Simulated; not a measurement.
# Ge4Pt4Se4, r2SCAN: a self-consistent calculation at fixed positions

Program: an electronic-structure code (development build), plane waves with its own PAW datasets. The cell matches entry 2106920 of the Crystallography Open Database, at 1.032 times its volume per atom.

## Input

Lengths are in Å, energies in eV and positions fractional. Keys for the starting density, mixing and convergence are left out.

```yaml
crystal:
  lattice:
    - [6.077664, 0.0, 0.0]
    - [0.0, 6.135257, 0.0]
    - [0.0, 0.0, 6.054424]
  atoms:
    - { symbol: Ge, position: [0.3833, 0.1364, 0.6168] }
    - { symbol: Ge, position: [0.6167, 0.8636, 0.1168] }
    - { symbol: Ge, position: [0.1167, 0.1364, 0.1168] }
    - { symbol: Ge, position: [0.8833, 0.8636, 0.6168] }
    - { symbol: Pt, position: [0.0086, 0.742, 0.0] }
    - { symbol: Pt, position: [0.9914, 0.258, 0.5] }
    - { symbol: Pt, position: [0.4914, 0.742, 0.5] }
    - { symbol: Pt, position: [0.5086, 0.258, 0.0] }
    - { symbol: Se, position: [0.6198, 0.3759, 0.382] }
    - { symbol: Se, position: [0.3802, 0.6241, 0.882] }
    - { symbol: Se, position: [0.8802, 0.3759, 0.882] }
    - { symbol: Se, position: [0.1198, 0.6241, 0.382] }
kpoints:
  mp_grid: { grid: [3, 3, 3], shift: [0.5, 0.5, 0.5] }
magnetization:
  spin_polarized: false
scf:
  occupations: { method: fermi_dirac, width: 0.0341 }
  lower_state_search: "off"
hamiltonian:
  pseudopotentials: { kind: paw }
  xc: r2scan
basis:
  ecutwfc: 500
```

## Result

- Free energy: -89277.7411 eV per cell, -7439.8118 eV per atom (its zero depends on the PAW datasets)
- Energy extrapolated to zero smearing: -89277.7411 eV per cell
- Valence electrons: 192
- k-points at the start of the run: 8
- Spin: not polarised

Electrons near each atom are the smooth valence density's integral over a sphere (radii in Å: Ge 1.40, Pt 1.40, Se 1.40). The spheres may overlap, only waves up to 11 Å⁻¹ are summed, and the values aren't ionic charges.

| Atom | Electrons |
|---|---|
| Ge 1 | 12.91 |
| Ge 2 | 12.91 |
| Ge 3 | 12.91 |
| Ge 4 | 12.91 |
| Pt 5 | 17.23 |
| Pt 6 | 17.23 |
| Pt 7 | 17.23 |
| Pt 8 | 17.23 |
| Se 9 | 15.28 |
| Se 10 | 15.28 |
| Se 11 | 15.28 |
| Se 12 | 15.28 |

Long-wave Fourier components of the smooth valence density, as its integral over the cell times exp(-iG·r), in electrons:

| h k l | d, Å | Re | Im |
|---|---|---|---|
| 0 1 0 | 6.135 | -11.1 | 0.00 |
| 1 1 0 | 4.318 | 4.90 | 0.00 |
| 1 -1 0 | 4.318 | -4.90 | 0.00 |
| 1 1 1 | 3.515 | 0.71 | 13.9 |
| 1 1 -1 | 3.515 | -0.71 | 13.9 |
| 1 -1 1 | 3.515 | -0.71 | -13.9 |
| 1 -1 -1 | 3.515 | 0.71 | -13.9 |
| 0 2 0 | 3.068 | -49.2 | 0.00 |
| 2 0 0 | 3.039 | 50.7 | 0.00 |
| 0 0 2 | 3.027 | 51.7 | 5.07 |
| 1 2 0 | 2.739 | -52.2 | 0.00 |
| 1 -2 0 | 2.739 | 52.2 | 0.00 |
| 2 1 0 | 2.723 | -1.22 | 0.00 |
| 2 -1 0 | 2.723 | -1.22 | 0.00 |

This state isn't known to be the ground state.
